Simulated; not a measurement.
# TiS2Li, HSE06: a self-consistent calculation at fixed positions

Program: an electronic-structure code (development build), plane waves with its own PAW datasets. The cell is strained, with displaced atoms. It was generated, and needn't be a real material.

## Input

Lengths are in Å, energies in eV and positions fractional. Keys for the starting density, mixing and convergence are left out.

```yaml
crystal:
  lattice:
    - [1.774556, 3.026677, -0.003817]
    - [-1.766104, 3.021797, -0.001624]
    - [-0.003923, -0.00562, 6.285017]
  atoms:
    - { symbol: Ti, position: [0.013198, 0.960209, 0.995187], spin: 1.0 }
    - { symbol: S, position: [0.288931, 0.380475, 0.225322] }
    - { symbol: S, position: [0.609106, 0.689171, 0.764328] }
    - { symbol: Li, position: [0.010766, 0.982773, 0.507829] }
kpoints:
  mp_grid: { grid: [6, 6, 3], shift: [0, 0, 0] }
magnetization:
  spin_polarized: true
scf:
  occupations: { method: fermi_dirac }
hamiltonian:
  pseudopotentials: { kind: paw }
  xc: hse06
basis:
  ecutwfc: 420
```

## Result

- Free energy: -4514.9352 eV per cell, -1128.7338 eV per atom (its zero depends on the PAW datasets)
- Energy extrapolated to zero smearing: -4514.9350 eV per cell
- Valence electrons: 27
- k-points at the start of the run: 56
- Spin: collinear
- Total spin moment of the cell: about 1.0 μB

Electrons near each atom are the smooth valence density's integral over a sphere (radii in Å: Ti 1.40, S 1.32, Li 1.40). The spheres may overlap, only waves up to 11 Å⁻¹ are summed, and the values aren't ionic charges. The spin moments are the program's own, from other spheres that don't overlap.

| Atom | Electrons | Spin moment, μB |
|---|---|---|
| Ti 1 | 10.97 | 0.73 |
| S 2 | 5.49 | -0.01 |
| S 3 | 5.50 | -0.01 |
| Li 4 | 2.69 | 0.00 |

Long-wave Fourier components of the smooth valence density, as its integral over the cell times exp(-iG·r), in electrons:

| h k l | d, Å | Re | Im |
|---|---|---|---|
| 0 0 1 | 6.285 | 9.08 | 0.48 |
| 0 0 2 | 3.143 | 3.65 | -0.12 |
| 1 0 0 | 3.059 | 6.38 | -1.72 |
| 0 1 0 | 3.052 | 5.93 | 2.77 |
| 1 1 0 | 3.024 | 6.92 | 1.07 |
| 1 0 -1 | 2.753 | 8.30 | 0.27 |
| 1 0 1 | 2.749 | 1.16 | -1.61 |
| 0 1 1 | 2.745 | 0.79 | 2.56 |
| 0 1 -1 | 2.745 | 8.11 | 0.34 |
| 1 1 -1 | 2.727 | 0.61 | 0.47 |
| 1 1 1 | 2.723 | 8.58 | 1.85 |
| 1 0 -2 | 2.194 | 8.53 | -0.25 |
| 1 0 2 | 2.190 | 7.46 | -0.16 |
| 0 1 2 | 2.189 | 7.35 | 1.56 |

This state isn't known to be the ground state. A hybrid can settle in a wrong state on a partly filled d or f shell, so these values are doubtful.
